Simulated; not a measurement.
# Ru2Si2Gd, r2SCAN +U: a self-consistent calculation at fixed positions

Program: an electronic-structure code (development build), plane waves with its own PAW datasets. The cell is a known structure type with other elements put in, at an estimated volume. It was generated, and needn't be a real material.

## Input

Lengths are in Å, energies in eV and positions fractional. Keys for the starting density, mixing and convergence are left out.

```yaml
crystal:
  lattice:
    - [0.0, 4.19923925, 0.0]
    - [4.19923925, 0.0, 0.0]
    - [2.09961962, 2.09961962, -4.87981823]
  atoms:
    - { symbol: Ru, position: [0.75, 0.25, 0.5] }
    - { symbol: Ru, position: [0.25, 0.75, 0.5] }
    - { symbol: Si, position: [0.375, 0.375, 0.25] }
    - { symbol: Si, position: [0.625, 0.625, 0.75] }
    - { symbol: Gd, position: [0.0, 0.0, 0.0] }
kpoints:
  mp_grid: { grid: [5, 5, 4], shift: [0.0, 0.0, 0.0] }
magnetization:
  spin_polarized: false
scf:
  occupations: { method: fermi_dirac }
hamiltonian:
  pseudopotentials: { kind: paw }
  xc: r2scan
  hubbard: { projectors: atomic, sites: [{ species: Gd, l: f, u_eff: 5.91 }] }
basis:
  ecutwfc: 500
```

## Result

- Free energy: -22401.2064 eV per cell, -4480.2413 eV per atom (its zero depends on the PAW datasets)
- Energy extrapolated to zero smearing: -22401.1560 eV per cell
- Valence electrons: 58
- k-points at the start of the run: 33
- Spin: not polarised

Electrons near each atom are the smooth valence density's integral over a sphere (radii in Å: Ru 1.40, Si 1.40, Gd 1.40). The spheres may overlap, only waves up to 11 Å⁻¹ are summed, and the values aren't ionic charges.

| Atom | Electrons |
|---|---|
| Ru 1 | 15.37 |
| Ru 2 | 15.37 |
| Si 3 | 3.85 |
| Si 4 | 3.85 |
| Gd 5 | 15.94 |

Eigenvalues of the Hubbard occupation matrices (for one spin):

- Gd 5 4f: 0.00 0.00 0.00 0.97 0.98 0.98 0.99

Long-wave Fourier components of the smooth valence density, as its integral over the cell times exp(-iG·r), in electrons:

| h k l | d, Å | Re | Im |
|---|---|---|---|
| 0 0 1 | 4.880 | -12.0 | 0.00 |
| 0 1 0 | 3.857 | 10.1 | 0.00 |
| 0 1 1 | 3.857 | 10.1 | 0.00 |
| 1 0 0 | 3.857 | 10.1 | 0.00 |
| 1 0 1 | 3.857 | 10.1 | 0.00 |
| 1 1 1 | 2.969 | -6.53 | 0.00 |
| 1 -1 0 | 2.969 | -6.53 | 0.00 |
| 0 1 2 | 2.572 | 10.1 | 0.00 |
| 0 1 -1 | 2.572 | 10.1 | 0.00 |
| 1 0 2 | 2.572 | 10.1 | 0.00 |
| 1 0 -1 | 2.572 | 10.1 | 0.00 |
| 1 1 2 | 2.537 | 25.3 | 0.00 |
| 1 1 0 | 2.537 | 25.3 | 0.00 |
| 1 -1 1 | 2.537 | 25.3 | 0.00 |

This state isn't known to be the ground state.
